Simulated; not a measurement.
# BiKS2, PBE: a self-consistent calculation at fixed positions

Program: an electronic-structure code (development build), plane waves with its own PAW datasets. The cell is a known structure type with other elements put in, then strained and with its atoms displaced. It was generated, and needn't be a real material.

## Input

Lengths are in Å, energies in eV and positions fractional. Keys for the starting density, mixing and convergence are left out.

```yaml
crystal:
  lattice:
    - [4.095817, 1.3e-05, -0.00041]
    - [-2.047897, 3.553487, -0.009235]
    - [-2.048643, 1.164866, 7.374943]
  atoms:
    - { symbol: Bi, position: [0.510252, 0.506744, 0.491878] }
    - { symbol: K, position: [0.992546, 0.969975, 0.005008] }
    - { symbol: S, position: [0.263282, 0.761662, 0.720412] }
    - { symbol: S, position: [0.775339, 0.25167, 0.294983] }
kpoints:
  mp_grid: { grid: [5, 5, 3], shift: [0.5, 0.0, 0.5] }
magnetization:
  spin_polarized: false
scf:
  occupations: { method: fermi_dirac }
  lower_state_search: "off"
hamiltonian:
  pseudopotentials: { kind: paw }
  xc: pbe
basis:
  ecutwfc: 420
```

## Result

- Free energy: -15741.5895 eV per cell, -3935.3974 eV per atom (its zero depends on the PAW datasets)
- Energy extrapolated to zero smearing: -15741.5894 eV per cell
- Valence electrons: 36
- k-points at the start of the run: 38
- Spin: not polarised

Electrons near each atom are the smooth valence density's integral over a sphere (radii in Å: Bi 1.40, K 1.40, S 1.32). The spheres may overlap, only waves up to 11 Å⁻¹ are summed, and the values aren't ionic charges.

| Atom | Electrons |
|---|---|
| Bi 1 | 12.62 |
| K 2 | 7.86 |
| S 3 | 5.25 |
| S 4 | 5.32 |

Long-wave Fourier components of the smooth valence density, as the integral over the cell of the density times exp(-iG·r), in electrons:

| h k l | d, Å | Re | Im |
|---|---|---|---|
| 0 0 1 | 7.378 | -7.68 | -0.75 |
| 0 0 2 | 3.689 | 8.89 | 1.19 |
| 0 1 0 | 3.511 | -3.20 | 1.45 |
| 1 -1 -1 | 3.503 | -2.21 | -0.02 |
| 1 0 0 | 3.502 | -3.04 | 0.83 |
| 1 0 -1 | 3.382 | 8.01 | -0.11 |
| 1 -1 0 | 3.382 | 7.92 | -0.48 |
| 0 1 1 | 3.378 | 8.04 | 1.52 |
| 0 1 -1 | 2.997 | 17.9 | 0.40 |
| 1 -1 -2 | 2.984 | 17.6 | -1.27 |
| 1 0 1 | 2.983 | 17.9 | -0.90 |
| 1 0 -2 | 2.773 | -0.56 | 1.66 |
| 1 -1 1 | 2.772 | -1.24 | -1.19 |
| 0 1 2 | 2.764 | -0.64 | -0.10 |

This state isn't known to be the ground state.
